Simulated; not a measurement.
# Hg2NiHf, a composed functional: a self-consistent calculation at fixed positions

Program: an electronic-structure code (development build), plane waves with its own PAW datasets. The cell is a known structure type with other elements put in, then strained and with its atoms displaced. It was generated, and needn't be a real material.

## Input

Lengths are in Å, energies in eV and positions fractional. Keys for the starting density, mixing and convergence are left out.

```yaml
crystal:
  lattice:
    - [0.004637, 3.495093, 3.466507]
    - [3.475861, -0.013366, 3.48451]
    - [3.418926, 3.456161, 0.043569]
  atoms:
    - { symbol: Hg, position: [0.973664, 0.934518, 0.017355] }
    - { symbol: Hg, position: [0.774647, 0.723357, 0.744284] }
    - { symbol: Ni, position: [0.472677, 0.497716, 0.552569] }
    - { symbol: Hf, position: [0.290405, 0.25317, 0.218067] }
kpoints:
  mp_grid: { grid: [5, 5, 5], shift: [0.0, 0.5, 0.5] }
magnetization:
  spin_polarized: false
scf:
  occupations: { method: fermi_dirac }
  lower_state_search: "off"
hamiltonian:
  pseudopotentials: { kind: paw }
  xc: { exchange: slater, correlation: lyp }
basis:
  ecutwfc: 420
```

## Result

- Free energy: -47950.2409 eV per cell, -11987.5602 eV per atom (its zero depends on the PAW datasets)
- Energy extrapolated to zero smearing: -47950.1994 eV per cell
- Valence electrons: 84
- k-points at the start of the run: 63
- Spin: not polarised

Electrons near each atom are the smooth valence density's integral over a sphere (radii in Å: Hg 1.40, Ni 1.38, Hf 1.40). The spheres may overlap, only waves up to 11 Å⁻¹ are summed, and the values aren't ionic charges.

| Atom | Electrons |
|---|---|
| Hg 1 | 18.74 |
| Hg 2 | 18.59 |
| Ni 3 | 17.36 |
| Hf 4 | 23.79 |

Long-wave Fourier components of the smooth valence density, as its integral over the cell times exp(-iG·r), in electrons:

| h k l | d, Å | Re | Im |
|---|---|---|---|
| 0 1 0 | 4.030 | -4.35 | 0.55 |
| 1 1 1 | 4.009 | 0.63 | 14.0 |
| 1 0 0 | 4.001 | -2.91 | -4.73 |
| 0 0 1 | 3.942 | 4.04 | -1.33 |
| 1 0 1 | 3.482 | -4.43 | 1.13 |
| 1 1 0 | 3.453 | -6.10 | 15.2 |
| 0 1 1 | 3.444 | -5.06 | -6.59 |
| 1 -1 0 | 2.467 | 46.2 | -7.28 |
| 2 1 1 | 2.461 | 44.7 | 0.50 |
| 1 2 1 | 2.461 | 43.4 | 7.09 |
| 0 1 -1 | 2.443 | 44.6 | 7.24 |
| 1 1 2 | 2.430 | 44.8 | 0.72 |
| 1 0 -1 | 2.417 | 43.1 | 0.20 |
| 2 0 1 | 2.106 | -1.16 | 5.95 |

This state isn't known to be the ground state.
